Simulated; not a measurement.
# PtK2Cl6, a composed functional: a self-consistent calculation at fixed positions

Program: an electronic-structure code (development build), plane waves with its own PAW datasets. The cell is a known structure type with other elements put in, at an estimated volume. It was generated, and needn't be a real material.

## Input

Lengths are in Å, energies in eV and positions fractional. Keys for the starting density, mixing and convergence are left out.

```yaml
crystal:
  lattice:
    - [0.0, 5.063828, 5.063828]
    - [5.063828, 0.0, 5.063828]
    - [5.063828, 5.063828, 0.0]
  atoms:
    - { symbol: Pt, position: [0.0, 0.0, 0.0] }
    - { symbol: K, position: [0.25, 0.25, 0.25] }
    - { symbol: K, position: [0.75, 0.75, 0.75] }
    - { symbol: Cl, position: [0.76, 0.24, 0.24] }
    - { symbol: Cl, position: [0.24, 0.76, 0.24] }
    - { symbol: Cl, position: [0.24, 0.76, 0.76] }
    - { symbol: Cl, position: [0.76, 0.24, 0.76] }
    - { symbol: Cl, position: [0.24, 0.24, 0.76] }
    - { symbol: Cl, position: [0.76, 0.76, 0.24] }
kpoints:
  mp_grid: { grid: [2, 2, 2], shift: [0, 0, 0] }
magnetization:
  spin_polarized: false
scf:
  occupations: { method: methfessel_paxton, width: 0.1647 }
hamiltonian:
  pseudopotentials: { kind: paw }
  xc:
    exchange: pbe
    correlation: pbe
    exx: { coeff: 0.251, omega: 0.156 }
basis:
  ecutwfc: 420
```

## Result

The hybrid ran on the mesh above. Its free energy and density were then corrected to a 3×3×3 mesh, by adding the change that a PBE run showed between the two meshes.

- Free energy: -22094.4911 eV per cell, -2454.9435 eV per atom (its zero depends on the PAW datasets)
- Valence electrons: 78
- k-points at the start of the run: 3
- Spin: not polarised

Electrons near each atom are the smooth valence density's integral over a sphere (radii in Å: Pt 1.40, K 1.40, Cl 1.28). The spheres may overlap, only waves up to 11 Å⁻¹ are summed, and the values aren't ionic charges.

| Atom | Electrons |
|---|---|
| Pt 1 | 16.79 |
| K 2 | 7.78 |
| K 3 | 7.78 |
| Cl 4 | 6.18 |
| Cl 5 | 6.18 |
| Cl 6 | 6.18 |
| Cl 7 | 6.18 |
| Cl 8 | 6.18 |
| Cl 9 | 6.18 |

Long-wave Fourier components of the smooth valence density, as its integral over the cell times exp(-iG·r), in electrons:

| h k l | d, Å | Re | Im |
|---|---|---|---|
| 0 0 1 | 5.847 | 17.6 | 0.00 |
| 0 1 0 | 5.847 | 17.6 | 0.00 |
| 1 0 0 | 5.847 | 17.6 | 0.00 |
| 1 1 1 | 5.847 | 17.6 | 0.00 |
| 0 1 1 | 5.064 | 11.8 | 0.00 |
| 1 0 1 | 5.064 | 11.8 | 0.00 |
| 1 1 0 | 5.064 | 11.8 | 0.00 |
| 0 1 -1 | 3.581 | 15.1 | 0.00 |
| 1 0 -1 | 3.581 | 15.1 | 0.00 |
| 1 1 2 | 3.581 | 15.1 | 0.00 |
| 1 2 1 | 3.581 | 15.1 | 0.00 |
| 1 -1 0 | 3.581 | 15.1 | 0.00 |
| 2 1 1 | 3.581 | 15.1 | 0.00 |
| 0 1 2 | 3.054 | 10.4 | 0.00 |

This state isn't known to be the ground state.
